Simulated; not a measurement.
# Se10Zr2, PBE: a self-consistent calculation at fixed positions

Program: an electronic-structure code (development build), plane waves with its own PAW datasets. The cell is a known structure type with other elements put in, then strained and with its atoms displaced. It was generated, and needn't be a real material.

## Input

Lengths are in Å, energies in eV and positions fractional. Keys for the starting density, mixing and convergence are left out.

```yaml
crystal:
  lattice:
    - [3.721422, -0.038634, -0.081532]
    - [1.93115, -6.502636, 0.06868]
    - [0.281667, 0.207383, -13.032918]
  atoms:
    - { symbol: Se, position: [0.687033, 0.676218, 0.733174] }
    - { symbol: Se, position: [0.37337, 0.304143, 0.231521] }
    - { symbol: Se, position: [0.261035, 0.578758, 0.561305] }
    - { symbol: Se, position: [0.7925, 0.392875, 0.072302] }
    - { symbol: Se, position: [0.792156, 0.482482, 0.439363] }
    - { symbol: Se, position: [0.176978, 0.609153, 0.935698] }
    - { symbol: Zr, position: [0.257084, 0.405877, 0.790683] }
    - { symbol: Zr, position: [0.73127, 0.557662, 0.246919] }
    - { symbol: Se, position: [0.971332, 0.173244, 0.870142] }
    - { symbol: Se, position: [0.094516, 0.845837, 0.3533] }
    - { symbol: Se, position: [0.043916, 0.870977, 0.143368] }
    - { symbol: Se, position: [0.954039, 0.088071, 0.642235] }
kpoints:
  mp_grid: { grid: [5, 3, 2], shift: [0.5, 0.5, 0.0] }
magnetization:
  spin_polarized: false
scf:
  occupations: { method: fermi_dirac }
  lower_state_search: "off"
hamiltonian:
  pseudopotentials: { kind: paw }
  xc: pbe
basis:
  ecutwfc: 420
```

## Result

- Free energy: -63060.3637 eV per cell, -5255.0303 eV per atom (its zero depends on the PAW datasets)
- Energy extrapolated to zero smearing: -63060.2285 eV per cell
- Valence electrons: 184
- k-points at the start of the run: 16
- Spin: not polarised

Electrons near each atom are the smooth valence density's integral over a sphere (radii in Å: Se 1.40, Zr 1.40). The spheres may overlap, only waves up to 11 Å⁻¹ are summed, and the values aren't ionic charges.

| Atom | Electrons |
|---|---|
| Se 1 | 14.97 |
| Se 2 | 15.15 |
| Se 3 | 14.82 |
| Se 4 | 14.90 |
| Se 5 | 15.02 |
| Se 6 | 15.08 |
| Zr 7 | 10.37 |
| Zr 8 | 10.28 |
| Se 9 | 15.01 |
| Se 10 | 14.78 |
| Se 11 | 14.71 |
| Se 12 | 14.60 |

Long-wave Fourier components of the smooth valence density, as its integral over the cell times exp(-iG·r), in electrons:

| h k l | d, Å | Re | Im |
|---|---|---|---|
| 0 0 1 | 13.018 | 3.89 | -2.12 |
| 0 0 2 | 6.509 | -18.5 | -2.73 |
| 0 1 0 | 6.480 | -41.3 | 4.72 |
| 0 1 -1 | 5.880 | -3.95 | -14.1 |
| 0 1 1 | 5.725 | 5.03 | -12.3 |
| 0 1 -2 | 4.671 | -12.7 | 10.7 |
| 0 1 2 | 4.517 | -15.4 | -4.83 |
| 0 0 3 | 4.339 | -8.01 | 5.52 |
| 0 1 -3 | 3.663 | 0.21 | 10.6 |
| 1 1 0 | 3.595 | 33.8 | -2.37 |
| 1 0 0 | 3.553 | 41.1 | -1.48 |
| 0 1 3 | 3.551 | 23.6 | 15.7 |
| 1 1 1 | 3.495 | 6.38 | -2.16 |
| 1 0 1 | 3.473 | 7.03 | 2.45 |

This state isn't known to be the ground state.
